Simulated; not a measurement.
# Ho2Si4Mn4, PBE: a self-consistent calculation at fixed positions

Program: an electronic-structure code (development build), plane waves with its own PAW datasets. The cell is a slab in vacuum. It was generated, and needn't be a real material.

## Input

Lengths are in Å, energies in eV and positions fractional. Keys for the starting density, mixing and convergence are left out.

```yaml
crystal:
  lattice:
    - [5.940797, 0.0, 0.0]
    - [2.533041, -4.948295, 0.0]
    - [0.0, 0.0, 14.868387]
  atoms:
    - { symbol: Ho, position: [0.009031, 0.372481, 0.14105] }
    - { symbol: Ho, position: [0.993931, 0.877019, 0.330502] }
    - { symbol: Si, position: [0.258347, 0.742707, 0.139206] }
    - { symbol: Si, position: [0.258995, 0.256719, 0.329832] }
    - { symbol: Si, position: [0.740576, 0.01386, 0.142847] }
    - { symbol: Si, position: [0.753325, 0.5088, 0.333876] }
    - { symbol: Mn, position: [0.503821, 0.373853, 0.046612] }
    - { symbol: Mn, position: [0.506872, 0.877715, 0.238139] }
    - { symbol: Mn, position: [0.499113, 0.878681, 0.049399] }
    - { symbol: Mn, position: [0.503466, 0.37554, 0.235131] }
kpoints:
  mp_grid: { grid: [4, 4, 1], shift: [0.5, 0.0, 0.0] }
magnetization:
  spin_polarized: false
scf:
  occupations: { method: fermi_dirac }
  lower_state_search: "off"
hamiltonian:
  pseudopotentials: { kind: paw }
  xc: pbe
basis:
  ecutwfc: 420
```

## Result

- Free energy: -40768.8246 eV per cell, -4076.8825 eV per atom (its zero depends on the PAW datasets)
- Energy extrapolated to zero smearing: -40767.9142 eV per cell
- Valence electrons: 118
- k-points at the start of the run: 8
- Spin: not polarised

Electrons near each atom are the smooth valence density's integral over a sphere (radii in Å: Ho 1.40, Si 1.40, Mn 1.40). The spheres may overlap, only waves up to 11 Å⁻¹ are summed, and the values aren't ionic charges.

| Atom | Electrons |
|---|---|
| Ho 1 | 18.88 |
| Ho 2 | 18.88 |
| Si 3 | 3.63 |
| Si 4 | 3.31 |
| Si 5 | 3.71 |
| Si 6 | 3.26 |
| Mn 7 | 14.36 |
| Mn 8 | 14.73 |
| Mn 9 | 14.36 |
| Mn 10 | 14.79 |

Long-wave Fourier components of the smooth valence density, as the integral over the cell of the density times exp(-iG·r), in electrons:

| h k l | d, Å | Re | Im |
|---|---|---|---|
| 0 0 1 | 14.868 | 34.8 | -84.5 |
| 0 0 2 | 7.434 | -23.5 | -24.0 |
| 1 0 0 | 5.288 | -17.8 | 0.77 |
| 1 0 1 | 4.982 | -23.5 | 4.61 |
| 1 0 -1 | 4.982 | -25.0 | -6.16 |
| 0 0 3 | 4.956 | 12.0 | -4.55 |
| 0 1 0 | 4.948 | 0.45 | -0.89 |
| 1 1 0 | 4.893 | -1.31 | 1.34 |
| 0 1 1 | 4.695 | -9.97 | -12.8 |
| 0 1 -1 | 4.695 | -11.1 | -9.90 |
| 1 1 1 | 4.648 | -8.39 | -10.0 |
| 1 1 -1 | 4.648 | -12.4 | -10.6 |
| 1 0 2 | 4.309 | -9.13 | 15.6 |
| 1 0 -2 | 4.309 | -6.56 | -17.1 |

This state isn't known to be the ground state. Spin polarisation was switched off, and a magnetic state may lie much lower.
